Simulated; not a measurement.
# F4Cl5Sn4, a composed functional: a self-consistent calculation at fixed positions

Program: an electronic-structure code (development build), plane waves with its own PAW datasets. The cell is a crystal's, with a point defect. It was generated, and needn't be a real material. It carries a charge of -1 e.

## Input

Lengths are in Å, energies in eV and positions fractional. Keys for the starting density, mixing and convergence are left out.

```yaml
crystal:
  lattice:
    - [6.44919, -0.042064, -0.022219]
    - [-0.029972, 4.533103, 0.031589]
    - [-0.036764, 0.073354, 10.248553]
  atoms:
    - { symbol: F, position: [0.433343, 0.254276, 0.50578] }
    - { symbol: F, position: [0.11973, 0.751257, 0.038744] }
    - { symbol: F, position: [0.917711, 0.278492, 0.970731] }
    - { symbol: F, position: [0.593612, 0.686296, 0.479806] }
    - { symbol: Cl, position: [0.40436, 0.276539, 0.862045] }
    - { symbol: Cl, position: [0.099033, 0.748272, 0.359587] }
    - { symbol: Cl, position: [0.870983, 0.257044, 0.643845] }
    - { symbol: Cl, position: [0.583626, 0.73422, 0.14883] }
    - { symbol: Sn, position: [0.186276, 0.262494, 0.088555] }
    - { symbol: Sn, position: [0.289065, 0.724302, 0.587466] }
    - { symbol: Sn, position: [0.696422, 0.240983, 0.406016] }
    - { symbol: Sn, position: [0.782137, 0.776628, 0.906324] }
    - { symbol: Cl, position: [0.286689, 0.818966, 0.884645] }
kpoints:
  mp_grid: { grid: [3, 4, 2], shift: [0.0, 0.5, 0.0] }
magnetization:
  spin_polarized: false
scf:
  occupations: { method: methfessel_paxton, width: 0.1261 }
  lower_state_search: "off"
hamiltonian:
  pseudopotentials: { kind: paw }
  xc: { exchange: slater, correlation: lda }
total_charge: -1
basis:
  ecutwfc: 420
```

## Result

- Free energy: -31910.5530 eV per cell, -2454.6579 eV per atom (its zero depends on the PAW datasets)
- Energy extrapolated to zero smearing: -31910.5525 eV per cell
- Valence electrons: 120
- k-points at the start of the run: 12
- Spin: not polarised

Electrons near each atom are the smooth valence density's integral over a sphere (radii in Å: F 0.96, Cl 1.28, Sn 1.40). The spheres may overlap, only waves up to 11 Å⁻¹ are summed, and the values aren't ionic charges.

| Atom | Electrons |
|---|---|
| F 1 | 6.71 |
| F 2 | 6.73 |
| F 3 | 6.68 |
| F 4 | 6.67 |
| Cl 5 | 6.28 |
| Cl 6 | 6.16 |
| Cl 7 | 6.14 |
| Cl 8 | 6.13 |
| Sn 9 | 12.07 |
| Sn 10 | 11.97 |
| Sn 11 | 12.15 |
| Sn 12 | 11.90 |
| Cl 13 | 6.45 |

Long-wave Fourier components of the smooth valence density, as the integral over the cell of the density times exp(-iG·r), in electrons:

| h k l | d, Å | Re | Im |
|---|---|---|---|
| 0 0 1 | 10.248 | 4.56 | 3.07 |
| 1 0 0 | 6.449 | -3.30 | -5.29 |
| 1 0 -1 | 5.475 | 18.6 | -5.17 |
| 1 0 1 | 5.441 | 21.7 | -7.26 |
| 0 0 2 | 5.124 | 38.4 | 6.82 |
| 0 1 0 | 4.532 | -3.38 | 4.25 |
| 0 1 1 | 4.167 | -1.70 | 4.40 |
| 0 1 -1 | 4.124 | 9.70 | 1.91 |
| 1 0 -2 | 4.025 | 21.3 | 1.66 |
| 1 0 2 | 3.998 | -23.8 | -6.11 |
| 1 -1 0 | 3.731 | -4.94 | 2.11 |
| 1 1 0 | 3.686 | 8.56 | -0.79 |
| 1 -1 -1 | 3.524 | 19.1 | 6.59 |
| 1 -1 1 | 3.489 | 16.3 | 2.41 |

This state isn't known to be the ground state.
